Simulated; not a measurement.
# Rh5Sm, PBE +U: a self-consistent calculation at fixed positions

Program: an electronic-structure code (development build), plane waves with its own PAW datasets. The cell is a known structure type with other elements put in, then strained and with its atoms displaced. It was generated, and needn't be a real material.

## Input

Lengths are in Å, energies in eV and positions fractional. Keys for the starting density, mixing and convergence are left out.

```yaml
crystal:
  lattice:
    - [5.251638, -0.021283, -0.015322]
    - [-2.644251, 4.508679, 0.027698]
    - [-0.012467, 0.018826, 4.233454]
  atoms:
    - { symbol: Rh, position: [0.436872, 0.954988, 0.448654], spin: 1.0 }
    - { symbol: Rh, position: [0.491008, 0.489653, 0.450168], spin: -1.0 }
    - { symbol: Rh, position: [0.959184, 0.461559, 0.471047], spin: 1.0 }
    - { symbol: Rh, position: [0.336624, 0.634239, 0.971119], spin: -1.0 }
    - { symbol: Rh, position: [0.677243, 0.394226, 0.964873], spin: 1.0 }
    - { symbol: Sm, position: [0.001081, 0.00523, 0.996406], spin: -5.0 }
kpoints:
  mp_grid: { grid: [4, 4, 4], shift: [0.0, 0.5, 0.0] }
magnetization:
  spin_polarized: true
scf:
  occupations: { method: gaussian, width: 0.1109 }
hamiltonian:
  pseudopotentials: { kind: paw }
  xc: pbe
  hubbard:
    projectors: atomic
    sites: [{ species: Sm, l: f, u: 7.54, j: 0.65 }]
basis:
  ecutwfc: 420
```

## Result

- Free energy: -40258.5166 eV per cell, -6709.7528 eV per atom (its zero depends on the PAW datasets)
- Energy extrapolated to zero smearing: -40258.4970 eV per cell
- Valence electrons: 101
- k-points at the start of the run: 32
- Spin: collinear
- Total spin moment of the cell: about -5.0 μB

Electrons near each atom are the smooth valence density's integral over a sphere (radii in Å: Rh 1.40, Sm 1.40). The spheres may overlap, only waves up to 11 Å⁻¹ are summed, and the values aren't ionic charges. The spin moments are the program's own, from other spheres that don't overlap.

| Atom | Electrons | Spin moment, μB |
|---|---|---|
| Rh 1 | 16.40 | 0.04 |
| Rh 2 | 16.66 | 0.04 |
| Rh 3 | 16.51 | 0.04 |
| Rh 4 | 16.54 | 0.04 |
| Rh 5 | 16.58 | 0.04 |
| Sm 6 | 13.63 | -5.01 |

Eigenvalues of the Hubbard occupation matrices (spin up; spin down):

- Sm 6 4f: 0.00 0.00 0.01 0.01 0.01 0.01 0.02; 0.01 0.04 1.00 1.00 1.00 1.00 1.00

Long-wave Fourier components of the smooth valence density, as its integral over the cell times exp(-iG·r), in electrons:

| h k l | d, Å | Re | Im |
|---|---|---|---|
| 1 -1 0 | 4.551 | -8.79 | -1.89 |
| 1 0 0 | 4.519 | -14.5 | -2.10 |
| 0 1 0 | 4.498 | -22.0 | 1.05 |
| 0 0 1 | 4.233 | -1.02 | -5.17 |
| 1 -1 -1 | 3.115 | 14.2 | 0.32 |
| 0 1 1 | 3.096 | 4.32 | 0.44 |
| 1 0 -1 | 3.090 | 9.54 | -0.57 |
| 1 0 1 | 3.089 | 6.52 | 4.95 |
| 1 -1 1 | 3.085 | 14.1 | 2.66 |
| 0 1 -1 | 3.069 | 3.71 | 2.56 |
| 2 -1 0 | 2.626 | 15.3 | 1.76 |
| 1 -2 0 | 2.613 | 13.4 | 2.78 |
| 1 1 0 | 2.595 | 18.4 | -11.9 |
| 2 -2 0 | 2.276 | 15.9 | 0.92 |

This state isn't known to be the ground state. An open f shell has many self-consistent states, and a run often ends in a higher one.
